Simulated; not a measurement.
# Re2YIH4Er, a composed functional: a self-consistent calculation at fixed positions

Program: an electronic-structure code (development build), plane waves with its own PAW datasets. The cell is a crystal's, with a point defect. It was generated, and needn't be a real material.

## Input

Lengths are in Å, energies in eV and positions fractional. Keys for the starting density, mixing and convergence are left out.

```yaml
crystal:
  lattice:
    - [3.750507, -6.8e-05, -0.000357]
    - [-6.8e-05, 3.748416, -0.00012]
    - [-0.000875, -0.000293, 9.193692]
  atoms:
    - { symbol: Re, position: [0.488597, 0.507257, 0.745151] }
    - { symbol: Re, position: [0.517166, 0.496767, 0.260574] }
    - { symbol: "Y", position: [0.998943, 0.994719, 0.00475] }
    - { symbol: I, position: [0.994992, 0.000963, 0.498212] }
    - { symbol: H, position: [0.483344, 0.991682, 0.857447] }
    - { symbol: H, position: [0.996068, 0.504122, 0.859304] }
    - { symbol: H, position: [0.482775, 0.994151, 0.132646] }
    - { symbol: H, position: [0.981506, 0.502607, 0.139517] }
    - { symbol: Er, position: [0.212551, 0.997851, 0.274619] }
kpoints:
  mp_grid: { grid: [5, 5, 2], shift: [0.0, 0.0, 0.5] }
magnetization:
  spin_polarized: false
scf:
  occupations: { method: fermi_dirac }
  lower_state_search: "off"
hamiltonian:
  pseudopotentials: { kind: paw }
  xc: { exchange: { slater: 0.45, rpbe: 0.55 }, correlation: lyp }
basis:
  ecutwfc: 420
```

## Result

- Free energy: -44608.0303 eV per cell, -4956.4478 eV per atom (its zero depends on the PAW datasets)
- Energy extrapolated to zero smearing: -44607.8358 eV per cell
- Valence electrons: 84
- k-points at the start of the run: 25
- Spin: not polarised

Electrons near each atom are the smooth valence density's integral over a sphere (radii in Å: Re 1.40, Y 1.40, I 1.40, H 0.66, Er 1.40). The spheres may overlap, only waves up to 11 Å⁻¹ are summed, and the values aren't ionic charges.

| Atom | Electrons |
|---|---|
| Re 1 | 13.12 |
| Re 2 | 14.22 |
| Y 3 | 8.99 |
| I 4 | 15.38 |
| H 5 | 0.63 |
| H 6 | 0.63 |
| H 7 | 0.78 |
| H 8 | 0.66 |
| Er 9 | 22.03 |

Long-wave Fourier components of the smooth valence density, as its integral over the cell times exp(-iG·r), in electrons:

| h k l | d, Å | Re | Im |
|---|---|---|---|
| 0 0 1 | 9.194 | -8.05 | -21.0 |
| 0 0 2 | 4.597 | -19.7 | 6.24 |
| 1 0 0 | 3.751 | 2.21 | -15.6 |
| 0 1 0 | 3.748 | 15.0 | 0.74 |
| 1 0 -1 | 3.473 | 8.69 | 5.94 |
| 1 0 1 | 3.472 | -18.7 | -1.90 |
| 0 1 -1 | 3.471 | -6.38 | 16.3 |
| 0 1 1 | 3.471 | -7.24 | -15.7 |
| 0 0 3 | 3.065 | 1.65 | 12.3 |
| 1 0 -2 | 2.906 | 23.1 | 13.0 |
| 1 0 2 | 2.906 | 31.5 | 13.8 |
| 0 1 -2 | 2.905 | 17.0 | -3.90 |
| 0 1 2 | 2.905 | 16.9 | 3.31 |
| 1 -1 0 | 2.651 | 28.2 | -13.1 |

This state isn't known to be the ground state.
